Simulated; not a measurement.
# K2Tl2As2, a composed functional: a self-consistent calculation at fixed positions

Program: an electronic-structure code (development build), plane waves with its own PAW datasets. The cell is a known structure type with other elements put in, at an estimated volume. It was generated, and needn't be a real material.

## Input

Lengths are in Å, energies in eV and positions fractional. Keys for the starting density, mixing and convergence are left out.

```yaml
crystal:
  lattice:
    - [4.70924, 0.0, 0.0]
    - [-2.35462, 4.078326, 0.0]
    - [0.0, 0.0, 10.891414]
  atoms:
    - { symbol: K, position: [0.0, 0.0, 0.0] }
    - { symbol: K, position: [0.0, 0.0, 0.5] }
    - { symbol: Tl, position: [0.3333, 0.6667, 0.75] }
    - { symbol: Tl, position: [0.6666, 0.3333, 0.25] }
    - { symbol: As, position: [0.3333, 0.6667, 0.25] }
    - { symbol: As, position: [0.6666, 0.3333, 0.75] }
kpoints:
  mp_grid: { grid: [5, 5, 2], shift: [0.0, 0.0, 0.5] }
magnetization:
  spin_polarized: false
scf:
  occupations: { method: cold, width: 0.0191 }
  lower_state_search: "off"
hamiltonian:
  pseudopotentials: { kind: paw }
  xc:
    exchange: { pbe: { weight: 1.0, kappa: 0.52, mu: 0.2442 } }
    correlation: pbe
basis:
  ecutwfc: 420
```

## Result

- Free energy: -35734.3838 eV per cell, -5955.7306 eV per atom (its zero depends on the PAW datasets)
- Energy extrapolated to zero smearing: -35734.3836 eV per cell
- Valence electrons: 74
- k-points at the start of the run: 9
- Spin: not polarised

Electrons near each atom are the smooth valence density's integral over a sphere (radii in Å: K 1.40, Tl 1.40, As 1.40). The spheres may overlap, only waves up to 11 Å⁻¹ are summed, and the values aren't ionic charges.

| Atom | Electrons |
|---|---|
| K 1 | 7.81 |
| K 2 | 7.81 |
| Tl 3 | 11.36 |
| Tl 4 | 11.36 |
| As 5 | 13.96 |
| As 6 | 13.96 |

Long-wave Fourier components of the smooth valence density, as its integral over the cell times exp(-iG·r), in electrons:

| h k l | d, Å | Re | Im |
|---|---|---|---|
| 0 0 2 | 5.446 | -33.1 | 0.00 |
| 0 1 0 | 4.078 | -8.29 | 0.00 |
| 1 0 0 | 4.078 | -8.30 | -0.01 |
| 1 -1 0 | 4.078 | -8.30 | -0.01 |
| 0 1 1 | 3.819 | 5.24 | 0.00 |
| 0 1 -1 | 3.819 | -5.24 | 0.00 |
| 1 0 1 | 3.819 | -5.24 | 0.00 |
| 1 0 -1 | 3.819 | 5.24 | 0.00 |
| 1 -1 1 | 3.819 | 5.24 | 0.00 |
| 1 -1 -1 | 3.819 | -5.24 | 0.00 |
| 0 1 2 | 3.264 | 28.9 | 0.00 |
| 0 1 -2 | 3.264 | 28.9 | 0.00 |
| 1 0 2 | 3.264 | 28.9 | 0.01 |
| 1 0 -2 | 3.264 | 28.9 | 0.01 |

This state isn't known to be the ground state.
